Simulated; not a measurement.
# IK2Rb6, a composed functional: a self-consistent calculation at fixed positions

Program: an electronic-structure code (development build), plane waves with its own PAW datasets. The cell is a known structure type with other elements put in, then strained and with its atoms displaced. It was generated, and needn't be a real material.

## Input

Lengths are in Å, energies in eV and positions fractional. Keys for the starting density, mixing and convergence are left out.

```yaml
crystal:
  lattice:
    - [0.018144, 8.197778, -0.018437]
    - [8.178964, 0.018144, 0.234519]
    - [3.932723, 4.120998, -5.567939]
  atoms:
    - { symbol: I, position: [0.995731, 0.001297, 0.00134] }
    - { symbol: K, position: [0.238156, 0.735479, 0.516526] }
    - { symbol: K, position: [0.751119, 0.254066, 0.490976] }
    - { symbol: Rb, position: [0.247185, 0.24669, 0.502945] }
    - { symbol: Rb, position: [0.74106, 0.746798, 0.510427] }
    - { symbol: Rb, position: [0.259652, 0.256898, 0.994321] }
    - { symbol: Rb, position: [0.254272, 0.760461, 0.986269] }
    - { symbol: Rb, position: [0.755204, 0.762318, 0.982487] }
    - { symbol: Rb, position: [0.730768, 0.239312, 0.011561] }
kpoints:
  mp_grid: { grid: [2, 2, 2], shift: [0, 0, 0] }
magnetization:
  spin_polarized: false
scf:
  occupations: { method: methfessel_paxton, width: 0.0249 }
hamiltonian:
  pseudopotentials: { kind: paw }
  xc: { preset: r2scan0, exx: 0.134 }
basis:
  ecutwfc: 500
```

## Result

The hybrid ran on the mesh above. Its free energy and density were then corrected to a 3×3×3 mesh, by adding the change that an r2SCAN run showed between the two meshes.

- Free energy: -30275.6095 eV per cell, -3363.9566 eV per atom (its zero depends on the PAW datasets)
- Valence electrons: 89
- k-points at the start of the run: 8
- Spin: not polarised

Electrons near each atom are the smooth valence density's integral over a sphere (radii in Å: I 1.40, K 1.40, Rb 1.40). The spheres may overlap, only waves up to 11 Å⁻¹ are summed, and the values aren't ionic charges.

| Atom | Electrons |
|---|---|
| I 1 | 15.50 |
| K 2 | 7.86 |
| K 3 | 7.86 |
| Rb 4 | 7.56 |
| Rb 5 | 7.54 |
| Rb 6 | 7.52 |
| Rb 7 | 7.54 |
| Rb 8 | 7.54 |
| Rb 9 | 7.54 |

Long-wave Fourier components of the smooth valence density, as its integral over the cell times exp(-iG·r), in electrons:

| h k l | d, Å | Re | Im |
|---|---|---|---|
| 0 1 0 | 6.817 | 15.5 | -0.15 |
| 1 0 1 | 6.658 | 14.9 | 0.30 |
| 1 0 0 | 6.628 | 14.1 | 0.39 |
| 0 1 1 | 6.453 | 13.8 | -0.22 |
| 1 1 1 | 5.800 | 13.7 | 0.93 |
| 1 -1 0 | 5.773 | 13.6 | 0.24 |
| 0 0 1 | 5.669 | 13.3 | 1.85 |
| 1 -1 1 | 4.137 | 13.9 | 0.71 |
| 1 1 0 | 4.133 | 13.7 | 2.00 |
| 2 0 1 | 4.099 | 13.8 | 0.52 |
| 0 2 1 | 4.084 | 13.7 | 0.59 |
| 1 1 2 | 3.980 | 13.8 | 0.81 |
| 1 -1 -1 | 3.958 | 13.7 | -0.89 |
| 1 2 1 | 3.537 | 14.1 | 0.24 |

This state isn't known to be the ground state.
